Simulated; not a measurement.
# SnTl2As2S6, PBE: a self-consistent calculation at fixed positions

Program: an electronic-structure code (development build), plane waves with its own PAW datasets. The cell is strained, with displaced atoms. It was generated, and needn't be a real material.

## Input

Lengths are in Å, energies in eV and positions fractional. Keys for the starting density, mixing and convergence are left out.

```yaml
crystal:
  lattice:
    - [6.722513, 0.134081, -0.05188]
    - [-3.245138, 5.583321, -0.216232]
    - [-0.055639, -0.299898, 7.144345]
  atoms:
    - { symbol: Sn, position: [0.997148, 0.005324, 0.999784] }
    - { symbol: Tl, position: [0.335563, 0.691723, 0.374415] }
    - { symbol: Tl, position: [0.679666, 0.344899, 0.62466] }
    - { symbol: As, position: [0.322085, 0.664145, 0.919209] }
    - { symbol: As, position: [0.677585, 0.319017, 0.080554] }
    - { symbol: S, position: [0.200998, 0.328124, 0.747935] }
    - { symbol: S, position: [0.679882, 0.876275, 0.767622] }
    - { symbol: S, position: [0.125626, 0.802368, 0.770674] }
    - { symbol: S, position: [0.81151, 0.671733, 0.232282] }
    - { symbol: S, position: [0.346992, 0.134703, 0.236897] }
    - { symbol: S, position: [0.86764, 0.214908, 0.210841] }
kpoints:
  mp_grid: { grid: [3, 3, 3], shift: [0.5, 0.5, 0.0] }
magnetization:
  spin_polarized: false
scf:
  occupations: { method: fermi_dirac }
  lower_state_search: "off"
hamiltonian:
  pseudopotentials: { kind: paw }
  xc: pbe
basis:
  ecutwfc: 420
```

## Result

- Free energy: -44039.0775 eV per cell, -4003.5525 eV per atom (its zero depends on the PAW datasets)
- Energy extrapolated to zero smearing: -44039.0766 eV per cell
- Valence electrons: 106
- k-points at the start of the run: 14
- Spin: not polarised

Electrons near each atom are the smooth valence density's integral over a sphere (radii in Å: Sn 1.40, Tl 1.40, As 1.40, S 1.32). The spheres may overlap, only waves up to 11 Å⁻¹ are summed, and the values aren't ionic charges.

| Atom | Electrons |
|---|---|
| Sn 1 | 12.35 |
| Tl 2 | 11.14 |
| Tl 3 | 11.14 |
| As 4 | 14.18 |
| As 5 | 14.63 |
| S 6 | 5.34 |
| S 7 | 5.29 |
| S 8 | 5.41 |
| S 9 | 5.36 |
| S 10 | 5.30 |
| S 11 | 5.73 |

Long-wave Fourier components of the smooth valence density, as the integral over the cell of the density times exp(-iG·r), in electrons:

| h k l | d, Å | Re | Im |
|---|---|---|---|
| 0 0 1 | 7.125 | 23.7 | 0.15 |
| 1 0 0 | 5.873 | -4.81 | 1.13 |
| 1 -1 0 | 5.672 | -11.4 | -0.21 |
| 0 1 0 | 5.632 | -5.72 | -0.28 |
| 1 0 -1 | 4.660 | 3.13 | -0.26 |
| 0 1 -1 | 4.611 | 12.7 | -0.29 |
| 1 -1 1 | 4.507 | -0.41 | 4.14 |
| 1 0 1 | 4.414 | 13.4 | 1.93 |
| 1 -1 -1 | 4.371 | 10.5 | -0.63 |
| 0 1 1 | 4.248 | 2.34 | -2.68 |
| 0 0 2 | 3.562 | 1.40 | -1.30 |
| 2 -1 0 | 3.359 | 38.6 | -0.36 |
| 1 1 0 | 3.334 | 38.3 | -0.66 |
| 1 -2 0 | 3.224 | 37.2 | 0.60 |

This state isn't known to be the ground state.
